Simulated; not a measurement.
# AuLi2Sb, RPBE: a self-consistent calculation at fixed positions

Program: an electronic-structure code (development build), plane waves with its own PAW datasets. The cell matches entry 1510216 of the Crystallography Open Database, at 1.005 times its volume per atom.

## Input

Lengths are in Å, energies in eV and positions fractional. Keys for the starting density, mixing and convergence are left out.

```yaml
crystal:
  lattice:
    - [0.0, 3.226132, 3.226132]
    - [3.226132, 0.0, 3.226132]
    - [3.226132, 3.226132, 0.0]
  atoms:
    - { symbol: Au, position: [0.75, 0.75, 0.75] }
    - { symbol: Li, position: [0.5, 0.5, 0.5] }
    - { symbol: Sb, position: [0.0, 0.0, 0.0] }
    - { symbol: Li, position: [0.25, 0.25, 0.25] }
kpoints:
  mp_grid: { grid: [5, 5, 5], shift: [0.0, 0.0, 0.0] }
magnetization:
  spin_polarized: false
scf:
  occupations: { method: fermi_dirac, width: 0.0861 }
  lower_state_search: "off"
hamiltonian:
  pseudopotentials: { kind: paw }
  xc: rpbe
basis:
  ecutwfc: 420
```

## Result

- Free energy: -20069.4416 eV per cell, -5017.3604 eV per atom (its zero depends on the PAW datasets)
- Energy extrapolated to zero smearing: -20069.4351 eV per cell
- Valence electrons: 40
- k-points at the start of the run: 10
- Spin: not polarised

Electrons near each atom are the smooth valence density's integral over a sphere (radii in Å: Au 1.40, Li 1.40, Sb 1.40). The spheres may overlap, only waves up to 11 Å⁻¹ are summed, and the values aren't ionic charges.

| Atom | Electrons |
|---|---|
| Au 1 | 17.94 |
| Li 2 | 2.74 |
| Sb 3 | 13.25 |
| Li 4 | 2.76 |

Long-wave Fourier components of the smooth valence density, as its integral over the cell times exp(-iG·r), in electrons:

| h k l | d, Å | Re | Im |
|---|---|---|---|
| 0 0 1 | 3.725 | 8.34 | 11.7 |
| 0 1 0 | 3.725 | 8.34 | 11.7 |
| 1 0 0 | 3.725 | 8.34 | 11.7 |
| 1 1 1 | 3.725 | 8.34 | -11.7 |
| 0 1 1 | 3.226 | -3.01 | 0.00 |
| 1 0 1 | 3.226 | -3.01 | 0.00 |
| 1 1 0 | 3.226 | -3.01 | 0.00 |
| 0 1 -1 | 2.281 | 18.5 | 0.00 |
| 1 0 -1 | 2.281 | 18.5 | 0.00 |
| 1 1 2 | 2.281 | 18.5 | 0.00 |
| 1 2 1 | 2.281 | 18.5 | 0.00 |
| 1 -1 0 | 2.281 | 18.5 | 0.00 |
| 2 1 1 | 2.281 | 18.5 | 0.00 |
| 1 1 -1 | 1.945 | 4.17 | 5.20 |

This state isn't known to be the ground state.
